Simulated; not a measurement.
# Ba2Cr2Ag4S8, PBE +U: a self-consistent calculation at fixed positions

Program: an electronic-structure code (development build), plane waves with its own PAW datasets. The cell is a known structure type with other elements put in, at an estimated volume. It was generated, and needn't be a real material.

## Input

Lengths are in Å, energies in eV and positions fractional. Keys for the starting density, mixing and convergence are left out.

```yaml
crystal:
  lattice:
    - [-3.44556143, 3.92417841, 3.31357875]
    - [3.44556143, -3.92417841, 3.31357875]
    - [6.89112286, 7.84835682, -6.6271575]
  atoms:
    - { symbol: Ba, position: [0.0, 0.0, 0.0], spin: 0.0 }
    - { symbol: Ba, position: [0.0, 0.0, 0.5], spin: 0.0 }
    - { symbol: Cr, position: [0.5, 0.0, 0.25], spin: 3.0 }
    - { symbol: Cr, position: [0.5, 0.0, 0.75], spin: 3.0 }
    - { symbol: Ag, position: [0.2041, 0.5, 0.35205], spin: 0.0 }
    - { symbol: Ag, position: [0.2041, 0.5, 0.85205], spin: 0.0 }
    - { symbol: Ag, position: [0.7959, 0.5, 0.14795], spin: 0.0 }
    - { symbol: Ag, position: [0.7959, 0.5, 0.64795], spin: 0.0 }
    - { symbol: S, position: [0.5335, 0.3959, 0.2631], spin: 0.0 }
    - { symbol: S, position: [0.5335, 0.3959, 0.7631], spin: 0.0 }
    - { symbol: S, position: [0.8697, 0.0073, 0.2369], spin: 0.0 }
    - { symbol: S, position: [0.8697, 0.0073, 0.7369], spin: 0.0 }
    - { symbol: S, position: [0.4665, 0.9927, 0.4312], spin: 0.0 }
    - { symbol: S, position: [0.4665, 0.9927, 0.9312], spin: 0.0 }
    - { symbol: S, position: [0.1303, 0.6041, 0.0688], spin: 0.0 }
    - { symbol: S, position: [0.1303, 0.6041, 0.5688], spin: 0.0 }
kpoints:
  mp_grid: { grid: [4, 4, 2], shift: [0.5, 0.5, 0.5] }
magnetization:
  spin_polarized: true
scf:
  occupations: { method: fermi_dirac }
  lower_state_search: "off"
hamiltonian:
  pseudopotentials: { kind: paw }
  xc: pbe
  hubbard: { projectors: atomic, sites: [{ species: Cr, l: d, u_eff: 5.56 }] }
basis:
  ecutwfc: 420
```

## Result

- Free energy: -56236.5370 eV per cell, -3514.7836 eV per atom (its zero depends on the PAW datasets)
- Energy extrapolated to zero smearing: -56236.4091 eV per cell
- Valence electrons: 172
- k-points at the start of the run: 12
- Spin: collinear
- Total spin moment of the cell: about 4.9 μB

Electrons near each atom are the smooth valence density's integral over a sphere (radii in Å: Ba 1.40, Cr 1.40, Ag 1.40, S 1.32). The spheres may overlap, only waves up to 11 Å⁻¹ are summed, and the values aren't ionic charges. The spin moments are the program's own, from other spheres that don't overlap.

| Atom | Electrons | Spin moment, μB |
|---|---|---|
| Ba 1 | 7.38 | 0.00 |
| Ba 2 | 7.38 | 0.00 |
| Cr 3 | 13.40 | 3.23 |
| Cr 4 | 13.40 | 3.23 |
| Ag 5 | 18.09 | -0.09 |
| Ag 6 | 18.09 | -0.09 |
| Ag 7 | 18.09 | -0.09 |
| Ag 8 | 18.09 | -0.09 |
| S 9 | 5.39 | -0.22 |
| S 10 | 5.39 | -0.22 |
| S 11 | 5.39 | -0.22 |
| S 12 | 5.39 | -0.22 |
| S 13 | 5.39 | -0.22 |
| S 14 | 5.39 | -0.22 |
| S 15 | 5.39 | -0.22 |
| S 16 | 5.39 | -0.22 |

Long-wave Fourier components of the smooth valence density, as its integral over the cell times exp(-iG·r), in electrons:

| h k l | d, Å | Re | Im |
|---|---|---|---|
| 0 0 2 | 5.178 | -35.4 | 0.00 |
| 1 -1 0 | 5.178 | -35.4 | 0.00 |
| 0 1 -2 | 5.064 | 2.45 | 0.00 |
| 1 0 0 | 5.064 | 2.45 | 0.00 |
| 0 1 0 | 4.777 | -24.3 | 0.00 |
| 1 0 -2 | 4.777 | -24.3 | 0.00 |
| 1 -1 2 | 3.924 | -33.1 | 0.00 |
| 1 -1 -2 | 3.446 | 64.0 | 0.00 |
| 1 1 -2 | 3.314 | 61.5 | 0.00 |
| 0 1 -4 | 3.032 | 67.1 | -16.5 |
| 1 0 2 | 3.032 | 67.1 | -16.5 |
| 1 -2 2 | 3.032 | 67.1 | -16.5 |
| 2 -1 0 | 3.032 | 67.1 | 16.5 |
| 0 1 2 | 2.849 | 4.08 | 10.4 |

This state isn't known to be the ground state.
